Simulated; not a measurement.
# As4Ag2Nd2, a composed functional: a self-consistent calculation at fixed positions

Program: an electronic-structure code (development build), plane waves with its own PAW datasets. The cell is a slab in vacuum. It was generated, and needn't be a real material.

## Input

Lengths are in Å, energies in eV and positions fractional. Keys for the starting density, mixing and convergence are left out.

```yaml
crystal:
  lattice:
    - [3.991835, 0.0, 0.0]
    - [0.035243, -10.464193, 0.0]
    - [0.0, 0.0, 11.45239]
  atoms:
    - { symbol: As, position: [0.262319, 0.188355, 0.086309] }
    - { symbol: As, position: [0.74838, 0.828253, 0.266414] }
    - { symbol: Ag, position: [0.225945, 0.999991, 0.270263] }
    - { symbol: Ag, position: [0.744288, 0.006577, 0.075367] }
    - { symbol: Nd, position: [0.259563, 0.72972, 0.102611] }
    - { symbol: Nd, position: [0.74366, 0.26608, 0.271523] }
    - { symbol: As, position: [0.235351, 0.504268, 0.260006] }
    - { symbol: As, position: [0.746809, 0.495034, 0.089988] }
kpoints:
  mp_grid: { grid: [5, 2, 1], shift: [0.0, 0.5, 0.0] }
magnetization:
  spin_polarized: false
scf:
  occupations: { method: fermi_dirac, width: 0.0399 }
  lower_state_search: "off"
hamiltonian:
  pseudopotentials: { kind: paw }
  xc: { exchange: rpbe, correlation: lyp }
basis:
  ecutwfc: 420
```

## Result

- Free energy: -49306.3553 eV per cell, -6163.2944 eV per atom (its zero depends on the PAW datasets)
- Energy extrapolated to zero smearing: -49306.2390 eV per cell
- Valence electrons: 126
- k-points at the start of the run: 5
- Spin: not polarised

Electrons near each atom are the smooth valence density's integral over a sphere (radii in Å: As 1.40, Ag 1.40, Nd 1.40). The spheres may overlap, only waves up to 11 Å⁻¹ are summed, and the values aren't ionic charges.

| Atom | Electrons |
|---|---|
| As 1 | 13.90 |
| As 2 | 13.99 |
| Ag 3 | 18.05 |
| Ag 4 | 17.99 |
| Nd 5 | 11.54 |
| Nd 6 | 11.52 |
| As 7 | 13.87 |
| As 8 | 13.84 |

Long-wave Fourier components of the smooth valence density, as the integral over the cell of the density times exp(-iG·r), in electrons:

| h k l | d, Å | Re | Im |
|---|---|---|---|
| 0 0 1 | 11.452 | 45.1 | -91.8 |
| 0 1 0 | 10.464 | 17.1 | -1.47 |
| 0 1 1 | 7.725 | 6.21 | -13.9 |
| 0 1 -1 | 7.725 | 4.52 | 8.84 |
| 0 0 2 | 5.726 | -28.5 | -36.6 |
| 0 2 0 | 5.232 | 21.9 | -0.06 |
| 0 1 2 | 5.023 | -3.30 | -6.04 |
| 0 1 -2 | 5.023 | -0.71 | -3.71 |
| 0 2 1 | 4.759 | 14.0 | -26.6 |
| 0 2 -1 | 4.759 | 3.02 | 3.85 |
| 1 0 0 | 3.992 | 0.66 | 0.25 |
| 0 2 2 | 3.862 | -15.7 | -20.5 |
| 0 2 -2 | 3.862 | 8.17 | -10.1 |
| 0 0 3 | 3.817 | 11.2 | -1.54 |

This state isn't known to be the ground state. Spin polarisation was switched off, and a magnetic state may lie much lower.
